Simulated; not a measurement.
# Al2O5Sr3Br2, LDA: a self-consistent calculation at fixed positions

Program: an electronic-structure code (development build), plane waves with its own PAW datasets. The cell is a known structure type with other elements put in, at an estimated volume. It was generated, and needn't be a real material.

## Input

Lengths are in Å, energies in eV and positions fractional. Keys for the starting density, mixing and convergence are left out.

```yaml
crystal:
  lattice:
    - [0.0, 4.031347, 0.0]
    - [4.031347, 0.0, 0.0]
    - [2.015674, 2.015674, -12.95378]
  atoms:
    - { symbol: Al, position: [0.42647, 0.42647, 0.14706] }
    - { symbol: Al, position: [0.57353, 0.57353, 0.85294] }
    - { symbol: O, position: [0.08382, 0.58382, 0.83236] }
    - { symbol: O, position: [0.58382, 0.08382, 0.83236] }
    - { symbol: O, position: [0.91618, 0.41618, 0.16764] }
    - { symbol: O, position: [0.41618, 0.91618, 0.16764] }
    - { symbol: Sr, position: [0.14647, 0.14647, 0.70706] }
    - { symbol: Sr, position: [0.85353, 0.85353, 0.29294] }
    - { symbol: Br, position: [0.29987, 0.29987, 0.40026] }
    - { symbol: Br, position: [0.70013, 0.70013, 0.59974] }
    - { symbol: Sr, position: [0.0, 0.0, 0.0] }
    - { symbol: O, position: [0.5, 0.5, 0.0] }
kpoints:
  mp_grid: { grid: [5, 5, 2], shift: [0.5, 0.5, 0.0] }
magnetization:
  spin_polarized: false
scf:
  occupations: { method: fermi_dirac }
  lower_state_search: "off"
hamiltonian:
  pseudopotentials: { kind: paw }
  xc: lda
basis:
  ecutwfc: 420
```

## Result

- Free energy: -19542.9681 eV per cell, -1628.5807 eV per atom (its zero depends on the PAW datasets)
- Energy extrapolated to zero smearing: -19542.9681 eV per cell
- Valence electrons: 80
- k-points at the start of the run: 18
- Spin: not polarised

Electrons near each atom are the smooth valence density's integral over a sphere (radii in Å: Al 1.40, O 0.95, Sr 1.40, Br 1.40). The spheres may overlap, only waves up to 11 Å⁻¹ are summed, and the values aren't ionic charges.

| Atom | Electrons |
|---|---|
| Al 1 | 2.69 |
| Al 2 | 2.69 |
| O 3 | 5.64 |
| O 4 | 5.64 |
| O 5 | 5.64 |
| O 6 | 5.64 |
| Sr 7 | 8.08 |
| Sr 8 | 8.08 |
| Br 9 | 6.09 |
| Br 10 | 6.09 |
| Sr 11 | 7.97 |
| O 12 | 5.69 |

Long-wave Fourier components of the smooth valence density, as its integral over the cell times exp(-iG·r), in electrons:

| h k l | d, Å | Re | Im |
|---|---|---|---|
| 0 0 1 | 12.954 | 14.6 | 0.00 |
| 0 0 2 | 6.477 | -9.23 | 0.00 |
| 0 0 3 | 4.318 | 0.44 | 0.00 |
| 0 1 0 | 3.983 | 3.94 | 0.00 |
| 0 1 1 | 3.983 | 3.94 | 0.00 |
| 1 0 0 | 3.983 | 3.94 | 0.00 |
| 1 0 1 | 3.983 | 3.94 | 0.00 |
| 0 1 2 | 3.653 | -3.98 | 0.00 |
| 0 1 -1 | 3.653 | -3.98 | 0.00 |
| 1 0 2 | 3.653 | -3.98 | 0.00 |
| 1 0 -1 | 3.653 | -3.98 | 0.00 |
| 0 0 4 | 3.238 | -0.76 | 0.00 |
| 0 1 3 | 3.182 | -6.74 | 0.00 |
| 0 1 -2 | 3.182 | -6.74 | 0.00 |

This state isn't known to be the ground state.
